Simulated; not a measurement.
# SrSnHGaBa2C2Se4, PBE: a self-consistent calculation at fixed positions

Program: an electronic-structure code (development build), plane waves with its own PAW datasets. The cell is a stack of two films. It was generated, and needn't be a real material.

## Input

Lengths are in Å, energies in eV and positions fractional. Keys for the starting density, mixing and convergence are left out.

```yaml
crystal:
  lattice:
    - [4.605513, 0.016857, -0.025536]
    - [-0.018161, -4.982729, -0.016906]
    - [-0.074226, 0.045609, 13.156816]
  atoms:
    - { symbol: Sr, position: [0.941382, 0.540722, 0.253545] }
    - { symbol: Sn, position: [0.406065, 0.021088, 0.139167] }
    - { symbol: H, position: [0.888193, 0.522805, 0.042122] }
    - { symbol: Ga, position: [0.934581, 0.148794, 0.053415] }
    - { symbol: Ba, position: [0.527716, 0.355258, 0.463031] }
    - { symbol: Ba, position: [0.051029, 0.882031, 0.855459] }
    - { symbol: C, position: [0.556882, 0.350933, 0.712034] }
    - { symbol: C, position: [0.018751, 0.873677, 0.591508] }
    - { symbol: Se, position: [0.555837, 0.362662, 0.878228] }
    - { symbol: Se, position: [0.023475, 0.868293, 0.423308] }
    - { symbol: Se, position: [0.537746, 0.836911, 0.651757] }
    - { symbol: Se, position: [0.011904, 0.33967, 0.661777] }
kpoints:
  mp_grid: { grid: [4, 4, 2], shift: [0.5, 0.0, 0.0] }
magnetization:
  spin_polarized: false
scf:
  occupations: { method: fermi_dirac }
  lower_state_search: "off"
hamiltonian:
  pseudopotentials: { kind: paw }
  xc: pbe
basis:
  ecutwfc: 420
```

## Result

- Free energy: -47643.1707 eV per cell, -3970.2642 eV per atom (its zero depends on the PAW datasets)
- Energy extrapolated to zero smearing: -47643.1086 eV per cell
- Valence electrons: 130
- k-points at the start of the run: 16
- Spin: not polarised

Electrons near each atom are the smooth valence density's integral over a sphere (radii in Å: Sr 1.40, Sn 1.40, H 0.66, Ga 1.40, Ba 1.40, C 1.06, Se 1.40). The spheres may overlap, only waves up to 11 Å⁻¹ are summed, and the values aren't ionic charges.

| Atom | Electrons |
|---|---|
| Sr 1 | 8.04 |
| Sn 2 | 12.25 |
| H 3 | 0.59 |
| Ga 4 | 12.03 |
| Ba 5 | 7.33 |
| Ba 6 | 7.35 |
| C 7 | 3.29 |
| C 8 | 3.22 |
| Se 9 | 14.96 |
| Se 10 | 15.06 |
| Se 11 | 14.84 |
| Se 12 | 14.88 |

Long-wave Fourier components of the smooth valence density, as its integral over the cell times exp(-iG·r), in electrons:

| h k l | d, Å | Re | Im |
|---|---|---|---|
| 0 0 1 | 13.156 | -5.88 | 16.5 |
| 0 0 2 | 6.578 | 0.68 | -14.0 |
| 0 1 0 | 4.982 | 11.3 | -9.64 |
| 0 1 -1 | 4.670 | -4.20 | -9.59 |
| 0 1 1 | 4.649 | 9.30 | -30.7 |
| 1 0 0 | 4.605 | 8.87 | 5.88 |
| 0 0 3 | 4.385 | 5.70 | -7.34 |
| 1 0 -1 | 4.362 | -3.34 | 14.6 |
| 1 0 1 | 4.332 | -14.4 | -9.69 |
| 0 1 -2 | 3.985 | 16.8 | 10.3 |
| 0 1 2 | 3.959 | 7.41 | -16.5 |
| 1 0 -2 | 3.793 | 9.21 | -0.63 |
| 1 0 2 | 3.753 | 4.72 | 3.20 |
| 1 -1 0 | 3.394 | -1.48 | -11.1 |

This state isn't known to be the ground state.
